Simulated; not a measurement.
# BiTaP3, a composed functional: a self-consistent calculation at fixed positions

Program: an electronic-structure code (development build), plane waves with its own PAW datasets. The cell is a known structure type with other elements put in, at an estimated volume. It was generated, and needn't be a real material.

## Input

Lengths are in Å, energies in eV and positions fractional. Keys for the starting density, mixing and convergence are left out.

```yaml
crystal:
  lattice:
    - [4.530921, 0.0, 0.0]
    - [0.0, 4.530921, 0.0]
    - [0.0, 0.0, 4.530921]
  atoms:
    - { symbol: Bi, position: [0.0, 0.0, 0.0] }
    - { symbol: Ta, position: [0.5, 0.5, 0.5] }
    - { symbol: P, position: [0.0, 0.5, 0.5] }
    - { symbol: P, position: [0.5, 0.0, 0.5] }
    - { symbol: P, position: [0.5, 0.5, 0.0] }
kpoints:
  mp_grid: { grid: [2, 2, 2], shift: [0, 0, 0] }
magnetization:
  spin_polarized: false
scf:
  occupations: { method: methfessel_paxton, width: 0.0329 }
hamiltonian:
  pseudopotentials: { kind: paw }
  xc: { exchange: pbesol, correlation: pbesol, exx: { coeff: 0.371 } }
basis:
  ecutwfc: 420
```

## Result

The hybrid ran on the mesh above. Its free energy and density were then corrected to a 4×4×4 mesh, by adding the change that a PBEsol run showed between the two meshes.

- Free energy: -24401.7557 eV per cell, -4880.3511 eV per atom (its zero depends on the PAW datasets)
- Valence electrons: 43
- k-points at the start of the run: 4
- Spin: not polarised

Electrons near each atom are the smooth valence density's integral over a sphere (radii in Å: Bi 1.40, Ta 1.40, P 1.39). The spheres may overlap, only waves up to 11 Å⁻¹ are summed, and the values aren't ionic charges.

| Atom | Electrons |
|---|---|
| Bi 1 | 12.60 |
| Ta 2 | 12.27 |
| P 3 | 4.82 |
| P 4 | 4.82 |
| P 5 | 4.82 |

Long-wave Fourier components of the smooth valence density, as its integral over the cell times exp(-iG·r), in electrons:

| h k l | d, Å | Re | Im |
|---|---|---|---|
| 0 0 1 | 4.531 | -1.78 | 0.00 |
| 0 1 0 | 4.531 | -1.78 | 0.00 |
| 1 0 0 | 4.531 | -1.78 | 0.00 |
| 0 1 1 | 3.204 | 13.5 | 0.00 |
| 0 1 -1 | 3.204 | 13.5 | 0.00 |
| 1 0 1 | 3.204 | 13.5 | 0.00 |
| 1 0 -1 | 3.204 | 13.5 | 0.00 |
| 1 1 0 | 3.204 | 13.5 | 0.00 |
| 1 -1 0 | 3.204 | 13.5 | 0.00 |
| 1 1 1 | 2.616 | 4.79 | 0.00 |
| 1 1 -1 | 2.616 | 4.79 | 0.00 |
| 1 -1 1 | 2.616 | 4.79 | 0.00 |
| 1 -1 -1 | 2.616 | 4.79 | 0.00 |
| 0 0 2 | 2.265 | 11.8 | 0.00 |

A later search on this cell and these settings reached a lower state, so the state above isn't the ground state.
